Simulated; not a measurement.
# F6K2Cu, r2SCAN: a self-consistent calculation at fixed positions

Program: an electronic-structure code (development build), plane waves with its own PAW datasets. The cell is a known structure type with other elements put in, then strained and with its atoms displaced. It was generated, and needn't be a real material.

## Input

Lengths are in Å, energies in eV and positions fractional. Keys for the starting density, mixing and convergence are left out.

```yaml
crystal:
  lattice:
    - [-3.127972, 3.026696, 4.480015]
    - [2.907549, -3.097847, 4.374392]
    - [3.158189, 3.128064, -4.53036]
  atoms:
    - { symbol: F, position: [0.198779, 0.183178, 0.971677] }
    - { symbol: F, position: [0.791585, 0.801321, 0.996249] }
    - { symbol: F, position: [0.205017, 0.19435, 0.38638] }
    - { symbol: F, position: [0.191889, 0.805142, 0.999165] }
    - { symbol: F, position: [0.809586, 0.803593, 0.610543] }
    - { symbol: F, position: [0.787878, 0.193429, 0.982849] }
    - { symbol: K, position: [0.761706, 0.266186, 0.508027] }
    - { symbol: K, position: [0.256652, 0.758764, 0.501381] }
    - { symbol: Cu, position: [0.989038, 0.016107, 0.994797] }
kpoints:
  mp_grid: { grid: [4, 4, 4], shift: [0.5, 0.5, 0.5] }
magnetization:
  spin_polarized: false
scf:
  occupations: { method: fermi_dirac }
  lower_state_search: "off"
hamiltonian:
  pseudopotentials: { kind: paw }
  xc: r2scan
basis:
  ecutwfc: 500
```

## Result

- Free energy: -14575.5503 eV per cell, -1619.5056 eV per atom (its zero depends on the PAW datasets)
- Energy extrapolated to zero smearing: -14575.4614 eV per cell
- Valence electrons: 79
- k-points at the start of the run: 32
- Spin: not polarised

Electrons near each atom are the smooth valence density's integral over a sphere (radii in Å: F 0.96, K 1.40, Cu 1.40). The spheres may overlap, only waves up to 11 Å⁻¹ are summed, and the values aren't ionic charges.

| Atom | Electrons |
|---|---|
| F 1 | 6.72 |
| F 2 | 6.70 |
| F 3 | 6.75 |
| F 4 | 6.70 |
| F 5 | 6.77 |
| F 6 | 6.81 |
| K 7 | 7.78 |
| K 8 | 7.78 |
| Cu 9 | 22.17 |

Long-wave Fourier components of the smooth valence density, as its integral over the cell times exp(-iG·r), in electrons:

| h k l | d, Å | Re | Im |
|---|---|---|---|
| 1 0 -1 | 5.121 | 28.8 | 0.15 |
| 0 1 -1 | 5.090 | 28.8 | -2.59 |
| 1 0 0 | 5.014 | 28.6 | 1.27 |
| 0 1 0 | 4.886 | 29.6 | -1.33 |
| 1 1 -1 | 4.423 | 17.8 | 0.10 |
| 0 0 1 | 4.338 | 18.7 | 2.80 |
| 1 -1 0 | 4.298 | 18.1 | 0.96 |
| 1 1 -2 | 3.173 | 18.0 | -1.03 |
| 2 0 -1 | 3.121 | 17.1 | -0.74 |
| 1 -1 1 | 3.077 | 17.8 | 3.01 |
| 0 2 -1 | 3.045 | 17.5 | -4.14 |
| 1 -1 -1 | 3.030 | 18.4 | 1.66 |
| 1 1 0 | 3.026 | 17.9 | -1.44 |
| 2 1 -2 | 2.705 | 13.8 | -0.05 |

This state isn't known to be the ground state.
